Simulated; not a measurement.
# SnYbNi2, PBE: a self-consistent calculation at fixed positions

Program: an electronic-structure code (development build), plane waves with its own PAW datasets. The cell matches entry 1522917 of the Crystallography Open Database, at 1.010 times its volume per atom.

## Input

Lengths are in Å, energies in eV and positions fractional. Keys for the starting density, mixing and convergence are left out.

```yaml
crystal:
  lattice:
    - [0.0, 3.18764976, 3.18764976]
    - [3.18764976, 0.0, 3.18764976]
    - [3.18764976, 3.18764976, 0.0]
  atoms:
    - { symbol: Sn, position: [0.0, 0.0, 0.0], spin: 0.6 }
    - { symbol: Yb, position: [0.5, 0.5, 0.5], spin: 1.88 }
    - { symbol: Ni, position: [0.25, 0.25, 0.25], spin: -1.0 }
    - { symbol: Ni, position: [0.75, 0.75, 0.75], spin: 1.0 }
kpoints:
  mp_grid: { grid: [5, 5, 5], shift: [0.0, 0.0, 0.0] }
magnetization:
  spin_polarized: true
scf:
  occupations: { method: fermi_dirac, width: 0.0373 }
hamiltonian:
  pseudopotentials: { kind: paw }
  xc: pbe
basis:
  ecutwfc: 420
```

## Result

- Free energy: -31499.9069 eV per cell, -7874.9767 eV per atom (its zero depends on the PAW datasets)
- Valence electrons: 74
- Spin: collinear
- Total spin moment of the cell: about 0.3 μB

Electrons near each atom are the smooth valence density's integral over a sphere (radii in Å: Sn 1.40, Yb 1.40, Ni 1.38). The spheres may overlap, only waves up to 11 Å⁻¹ are summed, and the values aren't ionic charges. The spin moments are the program's own, from other spheres that don't overlap.

| Atom | Electrons | Spin moment, μB |
|---|---|---|
| Sn 1 | 12.43 | 0.00 |
| Yb 2 | 22.31 | 0.24 |
| Ni 3 | 17.67 | 0.01 |
| Ni 4 | 17.67 | 0.01 |

Long-wave Fourier components of the smooth valence density, as its integral over the cell times exp(-iG·r), in electrons:

| h k l | d, Å | Re | Im |
|---|---|---|---|
| 0 0 1 | 3.681 | -8.77 | 0.00 |
| 0 1 0 | 3.681 | -8.77 | 0.00 |
| 1 0 0 | 3.681 | -8.77 | 0.00 |
| 1 1 1 | 3.681 | -8.77 | 0.00 |
| 0 1 1 | 3.188 | -2.47 | 0.00 |
| 1 0 1 | 3.188 | -2.47 | 0.00 |
| 1 1 0 | 3.188 | -2.47 | 0.00 |
| 1 2 1 | 2.254 | 42.3 | 0.00 |
| 2 1 1 | 2.254 | 42.3 | 0.00 |
| 0 1 -1 | 2.254 | 42.3 | 0.00 |
| 1 0 -1 | 2.254 | 42.3 | 0.00 |
| 1 1 2 | 2.254 | 42.3 | 0.00 |
| 1 -1 0 | 2.254 | 42.3 | 0.00 |
| 0 1 2 | 1.922 | -6.42 | 0.00 |

This state isn't known to be the ground state.
